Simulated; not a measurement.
# Nd2B2Li2, PBE: a self-consistent calculation at fixed positions

Program: an electronic-structure code (development build), plane waves with its own PAW datasets. The cell is a known structure type with other elements put in, at an estimated volume. It was generated, and needn't be a real material.

## Input

Lengths are in Å, energies in eV and positions fractional. Keys for the starting density, mixing and convergence are left out.

```yaml
crystal:
  lattice:
    - [3.81729596, 0.0, 0.0]
    - [1.90864798, -6.29665958, 0.0]
    - [0.0, 0.0, -3.54077607]
  atoms:
    - { symbol: Nd, position: [0.1386, 0.7228, 0.75], spin: 3, spin_axis: [1.0, 0.0, 0.0] }
    - { symbol: Nd, position: [0.8614, 0.2772, 0.25], spin: 3, spin_axis: [1.0, 0.0, 0.0] }
    - { symbol: B, position: [0.4624, 0.0752, 0.75] }
    - { symbol: B, position: [0.5376, 0.9248, 0.25] }
    - { symbol: Li, position: [0.3357, 0.3286, 0.75] }
    - { symbol: Li, position: [0.6643, 0.6714, 0.25] }
kpoints:
  mp_grid: { grid: [5, 3, 5], shift: [0.5, 0.0, 0.0] }
magnetization:
  noncollinear: true
  spin_orbit: false
scf:
  occupations: { method: fermi_dirac, width: 0.0697 }
hamiltonian:
  pseudopotentials: { kind: paw }
  xc: pbe
basis:
  ecutwfc: 420
```

## Result

- Free energy: -15376.9817 eV per cell, -2562.8303 eV per atom (its zero depends on the PAW datasets)
- Energy extrapolated to zero smearing: -15376.9217 eV per cell
- Valence electrons: 40
- k-points at the start of the run: 75 (the crystal's symmetry wasn't imposed)
- Spin: spinor wavefunctions
- Total spin moment of the cell: about (8.7, 0.0, 0.0) μB

Electrons near each atom are the smooth valence density's integral over a sphere (radii in Å: Nd 1.40, B 1.15, Li 1.40). The spheres may overlap, only waves up to 11 Å⁻¹ are summed, and the values aren't ionic charges. The spin moments are the program's own, under a smooth weight round each atom that overlaps its neighbours', so an atom can show some of a neighbour's spin and they needn't add up to the total.

| Atom | Electrons | Spin moment (x, y, z), μB |
|---|---|---|
| Nd 1 | 11.76 | 3.23, 0.00, 0.00 |
| Nd 2 | 11.76 | 3.23, 0.00, 0.00 |
| B 3 | 2.77 | 0.07, 0.00, 0.00 |
| B 4 | 2.77 | 0.07, 0.00, 0.00 |
| Li 5 | 4.06 | 0.32, 0.00, 0.00 |
| Li 6 | 4.06 | 0.32, 0.00, 0.00 |

Long-wave Fourier components of the smooth valence density, as its integral over the cell times exp(-iG·r), in electrons:

| h k l | d, Å | Re | Im |
|---|---|---|---|
| 0 1 0 | 6.297 | -1.76 | 0.00 |
| 1 0 0 | 3.653 | 4.84 | 0.00 |
| 1 1 0 | 3.653 | 4.84 | 0.00 |
| 0 2 0 | 3.148 | -13.8 | 0.00 |
| 0 1 1 | 3.086 | -8.54 | 0.00 |
| 0 1 -1 | 3.086 | 8.54 | 0.00 |
| 1 2 0 | 2.824 | -8.76 | 0.00 |
| 1 -1 0 | 2.824 | -8.76 | 0.00 |
| 1 0 1 | 2.542 | 11.3 | 0.00 |
| 1 0 -1 | 2.542 | -11.3 | 0.00 |
| 1 1 1 | 2.542 | -11.3 | 0.00 |
| 1 1 -1 | 2.542 | 11.3 | 0.00 |
| 0 2 1 | 2.353 | 1.92 | 0.00 |
| 0 2 -1 | 2.353 | -1.92 | 0.00 |

This state isn't known to be the ground state. An open f shell has many self-consistent states, and a run often ends in a higher one.
